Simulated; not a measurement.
# Au2Ni2, a composed functional: a self-consistent calculation at fixed positions

Program: an electronic-structure code (development build), plane waves with its own PAW datasets. The cell is a known structure type with other elements put in, then strained and with its atoms displaced. It was generated, and needn't be a real material.

## Input

Lengths are in Å, energies in eV and positions fractional. Keys for the starting density, mixing and convergence are left out.

```yaml
crystal:
  lattice:
    - [4.129004, -0.024394, -0.015846]
    - [-2.085628, 3.558155, 0.007111]
    - [-0.019816, -0.001173, 5.097298]
  atoms:
    - { symbol: Au, position: [0.274803, 0.626307, 0.269308] }
    - { symbol: Au, position: [0.669963, 0.31793, 0.725834] }
    - { symbol: Ni, position: [0.993372, 0.004201, 0.000417] }
    - { symbol: Ni, position: [0.003097, 0.97032, 0.511732] }
kpoints:
  mp_grid: { grid: [5, 5, 4], shift: [0.0, 0.0, 0.0] }
magnetization:
  spin_polarized: false
scf:
  occupations: { method: cold, width: 0.044 }
  lower_state_search: "off"
hamiltonian:
  pseudopotentials: { kind: paw }
  xc: { exchange: { rpw86: 0.48, rpbe: 0.52 }, correlation: lyp }
basis:
  ecutwfc: 420
```

## Result

- Free energy: -38071.6553 eV per cell, -9517.9138 eV per atom (its zero depends on the PAW datasets)
- Energy extrapolated to zero smearing: -38071.6557 eV per cell
- Valence electrons: 74
- k-points at the start of the run: 51
- Spin: not polarised

Electrons near each atom are the smooth valence density's integral over a sphere (radii in Å: Au 1.40, Ni 1.38). The spheres may overlap, only waves up to 11 Å⁻¹ are summed, and the values aren't ionic charges.

| Atom | Electrons |
|---|---|
| Au 1 | 17.77 |
| Au 2 | 17.79 |
| Ni 3 | 17.39 |
| Ni 4 | 17.58 |

Long-wave Fourier components of the smooth valence density, as its integral over the cell times exp(-iG·r), in electrons:

| h k l | d, Å | Re | Im |
|---|---|---|---|
| 0 0 1 | 5.097 | -4.27 | 1.08 |
| 1 -1 0 | 3.587 | 12.9 | -1.98 |
| 1 0 0 | 3.550 | 20.7 | -1.18 |
| 0 1 0 | 3.546 | 14.1 | -0.32 |
| 1 -1 -1 | 2.942 | -16.3 | 3.00 |
| 1 -1 1 | 2.924 | 20.5 | 4.88 |
| 1 0 -1 | 2.922 | 22.1 | 3.40 |
| 0 1 -1 | 2.912 | -16.1 | -6.47 |
| 0 1 1 | 2.910 | 20.0 | 1.96 |
| 1 0 1 | 2.904 | -19.9 | -2.04 |
| 0 0 2 | 2.549 | 5.68 | -2.48 |
| 1 -1 -2 | 2.084 | 33.6 | -0.23 |
| 1 0 -2 | 2.077 | 22.4 | 2.00 |
| 1 -1 2 | 2.071 | 26.2 | -2.92 |

This state isn't known to be the ground state.
